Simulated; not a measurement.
# Al2LuGe2, PBEsol: a self-consistent calculation at fixed positions

Program: an electronic-structure code (development build), plane waves with its own PAW datasets. The cell is a slab in vacuum. It was generated, and needn't be a real material.

## Input

Lengths are in Å, energies in eV and positions fractional. Keys for the starting density, mixing and convergence are left out.

```yaml
crystal:
  lattice:
    - [6.713005, 0.0, 0.0]
    - [-0.024592, -4.219278, 0.0]
    - [0.0, 0.0, 19.20937835]
  atoms:
    - { symbol: Al, position: [0.620995, 0.5858, 0.4424922] }
    - { symbol: Al, position: [0.351441, 0.036927, 0.50894512] }
    - { symbol: Lu, position: [0.98086, 0.555855, 0.55750781] }
    - { symbol: Ge, position: [0.218903, 0.580304, 0.44749546] }
    - { symbol: Ge, position: [0.762887, 0.07106, 0.50724143] }
kpoints:
  mp_grid: { grid: [3, 4, 1], shift: [0.0, 0.0, 0.0] }
magnetization:
  spin_polarized: false
scf:
  occupations: { method: methfessel_paxton, width: 0.2262 }
  lower_state_search: "off"
hamiltonian:
  pseudopotentials: { kind: paw }
  xc: pbesol
efield:
  axis: 3
  dipole_correction: true
  amplitude: -0.075
basis:
  ecutwfc: 420
```

## Result

- Free energy: -24164.6438 eV per cell, -4832.9288 eV per atom (its zero depends on the PAW datasets)
- Energy extrapolated to zero smearing: -24164.6348 eV per cell
- Valence electrons: 59
- k-points at the start of the run: 7
- Spin: not polarised

Electrons near each atom are the smooth valence density's integral over a sphere (radii in Å: Al 1.40, Lu 1.40, Ge 1.40). The spheres may overlap, only waves up to 11 Å⁻¹ are summed, and the values aren't ionic charges.

| Atom | Electrons |
|---|---|
| Al 1 | 1.85 |
| Al 2 | 1.92 |
| Lu 3 | 22.88 |
| Ge 4 | 12.94 |
| Ge 5 | 13.04 |

Long-wave Fourier components of the smooth valence density, as its integral over the cell times exp(-iG·r), in electrons:

| h k l | d, Å | Re | Im |
|---|---|---|---|
| 0 0 1 | 19.209 | -55.6 | 3.99 |
| 0 0 2 | 9.605 | 46.3 | -7.34 |
| 1 0 0 | 6.713 | 23.2 | 2.63 |
| 0 0 3 | 6.403 | -33.4 | 9.56 |
| 1 0 1 | 6.337 | -26.6 | 4.43 |
| 1 0 -1 | 6.337 | -16.6 | -10.5 |
| 1 0 2 | 5.502 | 26.5 | -9.35 |
| 1 0 -2 | 5.502 | 7.79 | 17.6 |
| 0 0 4 | 4.802 | 19.3 | -10.4 |
| 1 0 3 | 4.633 | -23.0 | 11.3 |
| 1 0 -3 | 4.633 | 1.76 | -22.9 |
| 0 1 0 | 4.219 | -18.2 | 7.74 |
| 0 1 1 | 4.121 | 16.1 | -9.39 |
| 0 1 -1 | 4.121 | 16.5 | -4.47 |

This state isn't known to be the ground state.
